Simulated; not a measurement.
# S6Si2Tl2, a composed functional: a self-consistent calculation at fixed positions

Program: an electronic-structure code (development build), plane waves with its own PAW datasets. The cell is a known structure type with other elements put in, then strained and with its atoms displaced. It was generated, and needn't be a real material.

## Input

Lengths are in Å, energies in eV and positions fractional. Keys for the starting density, mixing and convergence are left out.

```yaml
crystal:
  lattice:
    - [-3.026227, -0.299986, 6.507369]
    - [6.033589, -0.039467, -0.231238]
    - [1.464929, 6.044855, 2.838406]
  atoms:
    - { symbol: S, position: [0.078287, 0.097845, 0.86533] }
    - { symbol: S, position: [0.936425, 0.447665, 0.144694] }
    - { symbol: Si, position: [0.726863, 0.821264, 0.038274] }
    - { symbol: Si, position: [0.768608, 0.347434, 0.945456] }
    - { symbol: S, position: [0.521577, 0.965203, 0.101869] }
    - { symbol: S, position: [0.631015, 0.569765, 0.891165] }
    - { symbol: S, position: [0.691869, 0.579822, 0.341434] }
    - { symbol: S, position: [0.024621, 0.410643, 0.66991] }
    - { symbol: Tl, position: [0.117887, 0.0787, 0.345922] }
    - { symbol: Tl, position: [0.469858, 0.942651, 0.650125] }
kpoints:
  mp_grid: { grid: [2, 2, 2], shift: [0, 0, 0] }
magnetization:
  spin_polarized: false
scf:
  occupations: { method: fermi_dirac, width: 0.0599 }
hamiltonian:
  pseudopotentials: { kind: paw }
  xc:
    exchange: pbe
    correlation: pbe
    exx: { coeff: 0.363, omega: 0.103 }
basis:
  ecutwfc: 420
```

## Result

The hybrid ran on the mesh above. Its free energy and density were then corrected to a 3×4×3 mesh, by adding the change that a PBE run showed between the two meshes.

- Free energy: -29590.0132 eV per cell, -2959.0013 eV per atom (its zero depends on the PAW datasets)
- Valence electrons: 70
- k-points at the start of the run: 8
- Spin: not polarised

Electrons near each atom are the smooth valence density's integral over a sphere (radii in Å: S 1.32, Si 1.40, Tl 1.40). The spheres may overlap, only waves up to 11 Å⁻¹ are summed, and the values aren't ionic charges.

| Atom | Electrons |
|---|---|
| S 1 | 5.36 |
| S 2 | 5.48 |
| Si 3 | 4.55 |
| Si 4 | 4.66 |
| S 5 | 5.74 |
| S 6 | 5.81 |
| S 7 | 5.36 |
| S 8 | 5.37 |
| Tl 9 | 11.11 |
| Tl 10 | 11.11 |

Long-wave Fourier components of the smooth valence density, as its integral over the cell times exp(-iG·r), in electrons:

| h k l | d, Å | Re | Im |
|---|---|---|---|
| 0 0 1 | 6.191 | 1.96 | 0.08 |
| 1 0 0 | 5.901 | 1.13 | 3.96 |
| 1 -1 0 | 5.539 | -0.30 | -0.42 |
| 1 0 1 | 5.446 | 0.90 | 2.27 |
| 0 1 0 | 5.026 | 9.68 | -2.35 |
| 0 1 1 | 4.829 | -8.24 | 1.03 |
| 1 -1 -1 | 4.189 | 5.59 | 10.9 |
| 1 -1 1 | 4.069 | -5.70 | -9.12 |
| 1 0 -1 | 3.630 | -0.89 | 14.7 |
| 2 -1 0 | 3.470 | 12.5 | -2.33 |
| 1 1 1 | 3.406 | -0.32 | -0.85 |
| 0 1 -1 | 3.362 | -3.58 | -0.22 |
| 2 -1 1 | 3.338 | -12.6 | 2.68 |
| 1 0 2 | 3.317 | -2.19 | 13.6 |

This state isn't known to be the ground state.
